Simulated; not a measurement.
# Cd2Hg4S8, a composed functional: a self-consistent calculation at fixed positions

Program: an electronic-structure code (development build), plane waves with its own PAW datasets. The cell is a known structure type with other elements put in, at an estimated volume. It was generated, and needn't be a real material.

## Input

Lengths are in Å, energies in eV and positions fractional. Keys for the starting density, mixing and convergence are left out.

```yaml
crystal:
  lattice:
    - [0.0, 5.549492, 5.549492]
    - [5.549492, 0.0, 5.549492]
    - [5.549492, 5.549492, 0.0]
  atoms:
    - { symbol: Cd, position: [0.125, 0.125, 0.125] }
    - { symbol: Cd, position: [0.875, 0.875, 0.875] }
    - { symbol: Hg, position: [0.5, 0.5, 0.5] }
    - { symbol: Hg, position: [0.0, 0.5, 0.5] }
    - { symbol: Hg, position: [0.5, 0.5, 0.0] }
    - { symbol: Hg, position: [0.5, 0.0, 0.5] }
    - { symbol: S, position: [0.2591, 0.2591, 0.2591] }
    - { symbol: S, position: [0.2773, 0.7409, 0.7409] }
    - { symbol: S, position: [0.2591, 0.2591, 0.7227] }
    - { symbol: S, position: [0.7409, 0.2773, 0.7409] }
    - { symbol: S, position: [0.7227, 0.2591, 0.2591] }
    - { symbol: S, position: [0.7409, 0.7409, 0.7409] }
    - { symbol: S, position: [0.2591, 0.7227, 0.2591] }
    - { symbol: S, position: [0.7409, 0.7409, 0.2773] }
kpoints:
  mp_grid: { grid: [3, 3, 3], shift: [0.0, 0.0, 0.0] }
magnetization:
  spin_polarized: false
scf:
  occupations: { method: fermi_dirac }
  lower_state_search: "off"
hamiltonian:
  pseudopotentials: { kind: paw }
  xc: { exchange: { slater: 0.86, pbe: 0.14 }, correlation: pbe }
basis:
  ecutwfc: 420
```

## Result

- Free energy: -76985.1776 eV per cell, -5498.9413 eV per atom (its zero depends on the PAW datasets)
- Energy extrapolated to zero smearing: -76985.0176 eV per cell
- Valence electrons: 168
- k-points at the start of the run: 4
- Spin: not polarised

Electrons near each atom are the smooth valence density's integral over a sphere (radii in Å: Cd 1.40, Hg 1.40, S 1.32). The spheres may overlap, only waves up to 11 Å⁻¹ are summed, and the values aren't ionic charges.

| Atom | Electrons |
|---|---|
| Cd 1 | 18.70 |
| Cd 2 | 18.70 |
| Hg 3 | 18.52 |
| Hg 4 | 18.52 |
| Hg 5 | 18.52 |
| Hg 6 | 18.52 |
| S 7 | 5.10 |
| S 8 | 5.10 |
| S 9 | 5.10 |
| S 10 | 5.10 |
| S 11 | 5.10 |
| S 12 | 5.10 |
| S 13 | 5.10 |
| S 14 | 5.10 |

Long-wave Fourier components of the smooth valence density, as its integral over the cell times exp(-iG·r), in electrons:

| h k l | d, Å | Re | Im |
|---|---|---|---|
| 0 0 1 | 6.408 | -13.5 | 0.00 |
| 0 1 0 | 6.408 | -13.5 | 0.00 |
| 1 0 0 | 6.408 | -13.5 | 0.00 |
| 1 1 1 | 6.408 | 13.5 | 0.00 |
| 0 1 -1 | 3.924 | 31.4 | 0.00 |
| 1 0 -1 | 3.924 | 31.4 | 0.00 |
| 1 1 2 | 3.924 | -31.4 | 0.00 |
| 1 2 1 | 3.924 | -31.4 | 0.00 |
| 1 -1 0 | 3.924 | 31.4 | 0.00 |
| 2 1 1 | 3.924 | -31.4 | 0.00 |
| 0 1 2 | 3.346 | -46.5 | 0.00 |
| 0 2 1 | 3.346 | -46.5 | 0.00 |
| 1 0 2 | 3.346 | -46.5 | 0.00 |
| 1 1 -1 | 3.346 | 46.5 | 0.00 |

This state isn't known to be the ground state.
